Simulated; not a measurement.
# K2O10Si2Ta2, r2SCAN: a self-consistent calculation at fixed positions

Program: an electronic-structure code (development build), plane waves with its own PAW datasets. The cell is a known structure type with other elements put in, at an estimated volume. It was generated, and needn't be a real material.

## Input

Lengths are in Å, energies in eV and positions fractional. Keys for the starting density, mixing and convergence are left out.

```yaml
crystal:
  lattice:
    - [3.583225, 4.668717, 0.0]
    - [3.583225, -4.668717, 0.0]
    - [3.254435, 0.0, -7.052936]
  atoms:
    - { symbol: K, position: [0.321, 0.679, 0.25] }
    - { symbol: K, position: [0.679, 0.321, 0.75] }
    - { symbol: O, position: [0.062, 0.938, 0.25] }
    - { symbol: O, position: [0.938, 0.062, 0.75] }
    - { symbol: Si, position: [0.3183, 0.6817, 0.75] }
    - { symbol: Si, position: [0.6817, 0.3183, 0.25] }
    - { symbol: O, position: [0.641, 0.741, 0.594] }
    - { symbol: O, position: [0.259, 0.359, 0.906] }
    - { symbol: O, position: [0.359, 0.259, 0.406] }
    - { symbol: O, position: [0.741, 0.641, 0.094] }
    - { symbol: Ta, position: [0.0, 0.0, 0.0] }
    - { symbol: Ta, position: [0.0, 0.0, 0.5] }
    - { symbol: O, position: [0.294, 0.894, 0.89] }
    - { symbol: O, position: [0.106, 0.706, 0.61] }
    - { symbol: O, position: [0.706, 0.106, 0.11] }
    - { symbol: O, position: [0.894, 0.294, 0.39] }
kpoints:
  mp_grid: { grid: [4, 4, 3], shift: [0.5, 0.5, 0.0] }
magnetization:
  spin_polarized: false
scf:
  occupations: { method: fermi_dirac, width: 0.0193 }
  lower_state_search: "off"
hamiltonian:
  pseudopotentials: { kind: paw }
  xc: r2scan
basis:
  ecutwfc: 500
```

## Result

- Free energy: -29952.7026 eV per cell, -1872.0439 eV per atom (its zero depends on the PAW datasets)
- Energy extrapolated to zero smearing: -29952.7026 eV per cell
- Valence electrons: 112
- k-points at the start of the run: 16
- Spin: not polarised

Electrons near each atom are the smooth valence density's integral over a sphere (radii in Å: K 1.40, O 0.95, Si 1.40, Ta 1.40). The spheres may overlap, only waves up to 11 Å⁻¹ are summed, and the values aren't ionic charges.

| Atom | Electrons |
|---|---|
| K 1 | 7.95 |
| K 2 | 7.95 |
| O 3 | 5.76 |
| O 4 | 5.76 |
| Si 5 | 4.10 |
| Si 6 | 4.10 |
| O 7 | 5.71 |
| O 8 | 5.71 |
| O 9 | 5.71 |
| O 10 | 5.71 |
| Ta 11 | 11.31 |
| Ta 12 | 11.31 |
| O 13 | 5.72 |
| O 14 | 5.72 |
| O 15 | 5.72 |
| O 16 | 5.72 |

Long-wave Fourier components of the smooth valence density, as its integral over the cell times exp(-iG·r), in electrons:

| h k l | d, Å | Re | Im |
|---|---|---|---|
| 0 1 0 | 5.339 | 19.8 | 0.00 |
| 1 0 0 | 5.339 | 19.8 | 0.00 |
| 0 1 1 | 5.204 | 4.23 | 0.00 |
| 1 0 1 | 5.204 | -4.23 | 0.00 |
| 1 -1 0 | 4.669 | 14.9 | 0.00 |
| 1 -1 1 | 3.893 | 1.14 | 0.00 |
| 1 -1 -1 | 3.893 | -1.14 | 0.00 |
| 0 1 -1 | 3.690 | 2.59 | 0.00 |
| 1 0 -1 | 3.690 | -2.59 | 0.00 |
| 0 1 2 | 3.558 | 29.7 | 0.00 |
| 1 0 2 | 3.558 | 29.7 | 0.00 |
| 0 0 2 | 3.526 | 1.94 | 0.00 |
| 1 1 0 | 3.254 | 29.4 | 0.00 |
| 1 1 2 | 3.134 | -7.09 | 0.00 |

This state isn't known to be the ground state.
